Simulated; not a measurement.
# OH2, a composed functional: a self-consistent calculation at fixed positions

Program: an electronic-structure code (development build), plane waves with its own PAW datasets. The system is an isolated atom, molecule or cluster in a periodic box.

## Input

Lengths are in Å, energies in eV and positions fractional. Keys for the starting density, mixing and convergence are left out.

```yaml
crystal:
  lattice:
    - [9.767032, 0.0, 0.0]
    - [0.0, 10.364163, 0.0]
    - [0.0, 0.0, 9.789031]
  atoms:
    - { symbol: O, position: [0.534558283, 0.524408677, 0.510425175], spin: 1.0 }
    - { symbol: H, position: [0.465441717, 0.562265094, 0.459907674] }
    - { symbol: H, position: [0.521656413, 0.437734906, 0.540092326] }
kpoints:
  mp_grid: { grid: [1, 1, 1], shift: [0.0, 0.0, 0.0] }
magnetization:
  spin_polarized: true
scf:
  occupations: { method: fermi_dirac }
hamiltonian:
  pseudopotentials: { kind: paw }
  xc:
    exchange: { pbe: { weight: 1.0, kappa: 1.093, mu: 0.1792 } }
    correlation: lda
basis:
  ecutwfc: 420
total_charge: 1
```

## Result

- Free energy: -594.6030 eV per cell, -198.2010 eV per atom (its zero depends on the PAW datasets)
- Energy extrapolated to zero smearing: -594.6030 eV per cell
- Valence electrons: 7
- k-points at the start of the run: 1
- Spin: collinear
- Total spin moment of the cell: about 1.0 μB

Electrons near each atom are the smooth valence density's integral over a sphere (radii in Å: O 0.95, H 0.66). The spheres may overlap, only waves up to 11 Å⁻¹ are summed, and the values aren't ionic charges. The spin moments are the program's own, from other spheres that don't overlap.

| Atom | Electrons | Spin moment, μB |
|---|---|---|
| O 1 | 5.66 | 0.31 |
| H 2 | 1.11 | 0.00 |
| H 3 | 1.03 | -0.01 |

Long-wave Fourier components of the smooth valence density, as its integral over the cell times exp(-iG·r), in electrons:

| h k l | d, Å | Re | Im |
|---|---|---|---|
| 0 1 0 | 10.364 | -6.67 | 0.89 |
| 0 0 1 | 9.789 | -6.76 | 0.38 |
| 1 0 0 | 9.767 | -6.63 | 1.20 |
| 0 1 1 | 7.117 | 6.48 | -1.22 |
| 0 1 -1 | 7.117 | 6.41 | -0.49 |
| 1 1 0 | 7.108 | 6.18 | -1.99 |
| 1 -1 0 | 7.108 | 6.46 | -0.32 |
| 1 0 1 | 6.914 | 6.27 | -1.52 |
| 1 0 -1 | 6.914 | 6.54 | -0.81 |
| 1 1 1 | 5.752 | -5.88 | 2.25 |
| 1 1 -1 | 5.752 | -6.07 | 1.60 |
| 1 -1 1 | 5.752 | -6.08 | 0.67 |
| 1 -1 -1 | 5.752 | -6.40 | -0.05 |
| 0 2 0 | 5.182 | 5.78 | -1.61 |

This state isn't known to be the ground state.
